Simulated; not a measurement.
# In2F5, PBEsol: a self-consistent calculation at fixed positions

Program: an electronic-structure code (development build), plane waves with its own PAW datasets. The cell is a crystal's, with a point defect. It was generated, and needn't be a real material.

## Input

Lengths are in Å, energies in eV and positions fractional. Keys for the starting density, mixing and convergence are left out.

```yaml
crystal:
  lattice:
    - [4.839121, -0.003495, 0.001515]
    - [-0.003495, 4.852248, 0.008299]
    - [0.001515, 0.008299, 4.796959]
  atoms:
    - { symbol: In, position: [0.965114, 0.941966, 0.982159] }
    - { symbol: In, position: [0.485492, 0.471964, 0.493351] }
    - { symbol: F, position: [0.277031, 0.974449, 0.523192] }
    - { symbol: F, position: [0.489399, 0.723669, 0.01391] }
    - { symbol: F, position: [0.741432, 0.01287, 0.539066] }
    - { symbol: F, position: [0.001424, 0.501415, 0.766502] }
    - { symbol: F, position: [0.987637, 0.550111, 0.205709] }
kpoints:
  mp_grid: { grid: [4, 4, 4], shift: [0.0, 0.0, 0.0] }
magnetization:
  spin_polarized: false
scf:
  occupations: { method: gaussian, width: 0.107 }
  lower_state_search: "off"
hamiltonian:
  pseudopotentials: { kind: paw }
  xc: pbesol
basis:
  ecutwfc: 420
```

## Result

- Free energy: -15050.0895 eV per cell, -2150.0128 eV per atom (its zero depends on the PAW datasets)
- Energy extrapolated to zero smearing: -15050.0842 eV per cell
- Valence electrons: 61
- k-points at the start of the run: 36
- Spin: not polarised

Electrons near each atom are the smooth valence density's integral over a sphere (radii in Å: In 1.40, F 0.96). The spheres may overlap, only waves up to 11 Å⁻¹ are summed, and the values aren't ionic charges.

| Atom | Electrons |
|---|---|
| In 1 | 10.94 |
| In 2 | 10.87 |
| F 3 | 6.56 |
| F 4 | 6.57 |
| F 5 | 6.57 |
| F 6 | 6.58 |
| F 7 | 6.61 |

Long-wave Fourier components of the smooth valence density, as its integral over the cell times exp(-iG·r), in electrons:

| h k l | d, Å | Re | Im |
|---|---|---|---|
| 0 1 0 | 4.852 | -1.39 | 10.8 |
| 1 0 0 | 4.839 | 4.87 | 1.34 |
| 0 0 1 | 4.797 | -3.96 | 2.88 |
| 1 -1 0 | 3.429 | 2.95 | 1.96 |
| 1 1 0 | 3.424 | 4.69 | 2.44 |
| 0 1 1 | 3.417 | 3.07 | 13.2 |
| 1 0 1 | 3.408 | 13.4 | 4.03 |
| 1 0 -1 | 3.406 | 14.1 | 0.56 |
| 0 1 -1 | 3.405 | -0.61 | 7.07 |
| 1 -1 -1 | 2.792 | 2.89 | 4.69 |
| 1 1 1 | 2.791 | -2.01 | -2.68 |
| 1 -1 1 | 2.787 | -1.02 | 3.59 |
| 1 1 -1 | 2.783 | -1.56 | -2.64 |
| 0 2 0 | 2.426 | 23.6 | 2.51 |

This state isn't known to be the ground state.
